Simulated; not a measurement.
# Na4HgP2, B3LYP: a self-consistent calculation at fixed positions

Program: an electronic-structure code (development build), plane waves with its own PAW datasets. The cell matches entry 7222946 of the Crystallography Open Database, at 1.037 times its volume per atom.

## Input

Lengths are in Å, energies in eV and positions fractional. Keys for the starting density, mixing and convergence are left out.

```yaml
crystal:
  lattice:
    - [5.068743, 0.0, 0.0]
    - [-2.534372, 4.389665, 0.0]
    - [0.0, -2.92644, 8.585214]
  atoms:
    - { symbol: Na, position: [0.2075, 0.415, 0.6225] }
    - { symbol: Na, position: [0.7925, 0.585, 0.3775] }
    - { symbol: Hg, position: [0.0, 0.0, 0.0] }
    - { symbol: P, position: [0.0933, 0.1866, 0.2799] }
    - { symbol: P, position: [0.9067, 0.8134, 0.7201] }
    - { symbol: Na, position: [0.4019, 0.8038, 0.2057] }
    - { symbol: Na, position: [0.5981, 0.1962, 0.7943] }
kpoints:
  mp_grid: { grid: [3, 3, 1], shift: [0, 0, 0] }
magnetization:
  spin_polarized: false
scf:
  occupations: { method: methfessel_paxton, width: 0.2371 }
hamiltonian:
  pseudopotentials: { kind: paw }
  xc: b3lyp
basis:
  ecutwfc: 420
```

## Result

The hybrid ran on the mesh above. Its free energy and density were then corrected to a 4×4×2 mesh, by adding the change that a BLYP run showed between the two meshes.

- Free energy: -21310.9163 eV per cell, -3044.4166 eV per atom (its zero depends on the PAW datasets)
- Valence electrons: 66
- k-points at the start of the run: 4
- Spin: not polarised

Electrons near each atom are the smooth valence density's integral over a sphere (radii in Å: Na 1.40, Hg 1.40, P 1.39). The spheres may overlap, only waves up to 11 Å⁻¹ are summed, and the values aren't ionic charges.

| Atom | Electrons |
|---|---|
| Na 1 | 8.25 |
| Na 2 | 8.25 |
| Hg 3 | 18.73 |
| P 4 | 4.46 |
| P 5 | 4.46 |
| Na 6 | 8.25 |
| Na 7 | 8.25 |

Long-wave Fourier components of the smooth valence density, as its integral over the cell times exp(-iG·r), in electrons:

| h k l | d, Å | Re | Im |
|---|---|---|---|
| 0 0 1 | 8.585 | 9.43 | 0.00 |
| 0 1 -1 | 4.327 | 12.9 | 0.00 |
| 1 0 0 | 4.327 | 12.9 | 0.00 |
| 1 -1 0 | 4.327 | 12.9 | 0.00 |
| 0 0 2 | 4.293 | -2.99 | 0.00 |
| 1 0 -1 | 4.155 | 9.98 | 0.00 |
| 1 -1 1 | 4.155 | 9.98 | 0.00 |
| 0 1 0 | 4.155 | 9.98 | 0.00 |
| 0 1 -2 | 3.627 | 6.40 | 0.00 |
| 1 -1 -1 | 3.627 | 6.40 | 0.00 |
| 1 0 1 | 3.627 | 6.40 | 0.00 |
| 1 0 -2 | 3.341 | 36.4 | 0.00 |
| 1 -1 2 | 3.341 | 36.4 | 0.00 |
| 0 1 1 | 3.341 | 36.4 | 0.00 |

This state isn't known to be the ground state.
